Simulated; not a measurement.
# Nb24In8, a composed functional: a self-consistent calculation at fixed positions

Program: an electronic-structure code (development build), plane waves with its own PAW datasets. The cell is a slab in vacuum. It was generated, and needn't be a real material.

## Input

Lengths are in Å, energies in eV and positions fractional. Keys for the starting density, mixing and convergence are left out.

```yaml
crystal:
  lattice:
    - [5.2762, 0.0, 0.0]
    - [0.062798, -5.239396, 0.0]
    - [0.0, 0.0, 29.287747]
  atoms:
    - { symbol: Nb, position: [0.003438, 0.259405, 0.065552] }
    - { symbol: Nb, position: [0.95668, 0.294349, 0.247691] }
    - { symbol: Nb, position: [0.957504, 0.309362, 0.429256] }
    - { symbol: Nb, position: [0.945858, 0.369191, 0.603675] }
    - { symbol: Nb, position: [0.734821, 0.552526, 0.156988] }
    - { symbol: Nb, position: [0.71803, 0.551383, 0.336231] }
    - { symbol: Nb, position: [0.698582, 0.598122, 0.516225] }
    - { symbol: Nb, position: [0.680452, 0.610495, 0.700088] }
    - { symbol: Nb, position: [0.005521, 0.77588, 0.066202] }
    - { symbol: Nb, position: [0.990083, 0.793728, 0.247711] }
    - { symbol: Nb, position: [0.966837, 0.80743, 0.427648] }
    - { symbol: Nb, position: [0.931428, 0.86248, 0.607134] }
    - { symbol: Nb, position: [0.227294, 0.529491, 0.156247] }
    - { symbol: Nb, position: [0.220072, 0.549892, 0.336479] }
    - { symbol: Nb, position: [0.202825, 0.597908, 0.518899] }
    - { symbol: Nb, position: [0.195807, 0.616305, 0.696835] }
    - { symbol: Nb, position: [0.500111, 0.01446, 0.110298] }
    - { symbol: Nb, position: [0.461327, 0.043291, 0.291531] }
    - { symbol: Nb, position: [0.437812, 0.08285, 0.471469] }
    - { symbol: Nb, position: [0.442422, 0.110562, 0.652049] }
    - { symbol: Nb, position: [0.504987, 0.01579, 0.019908] }
    - { symbol: Nb, position: [0.484823, 0.044452, 0.205173] }
    - { symbol: Nb, position: [0.446277, 0.055308, 0.383443] }
    - { symbol: Nb, position: [0.451099, 0.094608, 0.565145] }
    - { symbol: In, position: [0.992899, 0.040523, 0.159053] }
    - { symbol: In, position: [0.943673, 0.064679, 0.337893] }
    - { symbol: In, position: [0.946007, 0.091369, 0.518654] }
    - { symbol: In, position: [0.920094, 0.134402, 0.699099] }
    - { symbol: In, position: [0.514699, 0.506963, 0.067901] }
    - { symbol: In, position: [0.481516, 0.549709, 0.248698] }
    - { symbol: In, position: [0.459301, 0.575218, 0.423604] }
    - { symbol: In, position: [0.440099, 0.618741, 0.609151] }
kpoints:
  mp_grid: { grid: [4, 4, 1], shift: [0.0, 0.5, 0.0] }
magnetization:
  spin_polarized: false
scf:
  occupations: { method: fermi_dirac }
  lower_state_search: "off"
hamiltonian:
  pseudopotentials: { kind: paw }
  xc:
    exchange: { pbe: { weight: 1.0, kappa: 0.774, mu: 0.1565 } }
    correlation: pbe
basis:
  ecutwfc: 420
```

## Result

- Free energy: -152595.4207 eV per cell, -4768.6069 eV per atom (its zero depends on the PAW datasets)
- Energy extrapolated to zero smearing: -152594.7377 eV per cell
- Valence electrons: 416
- k-points at the start of the run: 8
- Spin: not polarised

Electrons near each atom are the smooth valence density's integral over a sphere (radii in Å: Nb 1.40, In 1.40). The spheres may overlap, only waves up to 11 Å⁻¹ are summed, and the values aren't ionic charges.

| Atom | Electrons |
|---|---|
| Nb 1 | 11.38 |
| Nb 2 | 11.47 |
| Nb 3 | 11.46 |
| Nb 4 | 11.44 |
| Nb 5 | 11.44 |
| Nb 6 | 11.47 |
| Nb 7 | 11.43 |
| Nb 8 | 11.37 |
| Nb 9 | 11.37 |
| Nb 10 | 11.47 |
| Nb 11 | 11.46 |
| Nb 12 | 11.46 |
| Nb 13 | 11.42 |
| Nb 14 | 11.45 |
| Nb 15 | 11.44 |
| Nb 16 | 11.35 |
| Nb 17 | 11.38 |
| Nb 18 | 11.50 |
| Nb 19 | 11.42 |
| Nb 20 | 11.33 |
| Nb 21 | 11.17 |
| Nb 22 | 11.45 |
| Nb 23 | 11.47 |
| Nb 24 | 11.48 |
| In 25 | 11.87 |
| In 26 | 11.88 |
| In 27 | 11.90 |
| In 28 | 11.66 |
| In 29 | 11.79 |
| In 30 | 11.92 |
| In 31 | 11.90 |
| In 32 | 11.90 |

Long-wave Fourier components of the smooth valence density, as its integral over the cell times exp(-iG·r), in electrons:

| h k l | d, Å | Re | Im |
|---|---|---|---|
| 0 0 1 | 29.288 | -97.3 | -102 |
| 0 0 2 | 14.644 | 3.77 | -88.3 |
| 0 0 3 | 9.763 | 23.8 | -18.1 |
| 0 0 4 | 7.322 | -14.4 | -3.35 |
| 0 0 5 | 5.857 | -20.8 | -26.2 |
| 1 0 0 | 5.276 | -1.70 | 3.71 |
| 0 1 0 | 5.239 | 2.20 | 3.76 |
| 1 0 1 | 5.192 | -7.77 | 4.23 |
| 1 0 -1 | 5.192 | -3.16 | -2.25 |
| 0 1 1 | 5.157 | 3.53 | -6.33 |
| 0 1 -1 | 5.157 | 8.30 | 1.78 |
| 1 0 2 | 4.963 | -4.74 | -4.94 |
| 1 0 -2 | 4.963 | -9.73 | -2.09 |
| 0 1 2 | 4.933 | 12.7 | -2.02 |

This state isn't known to be the ground state.
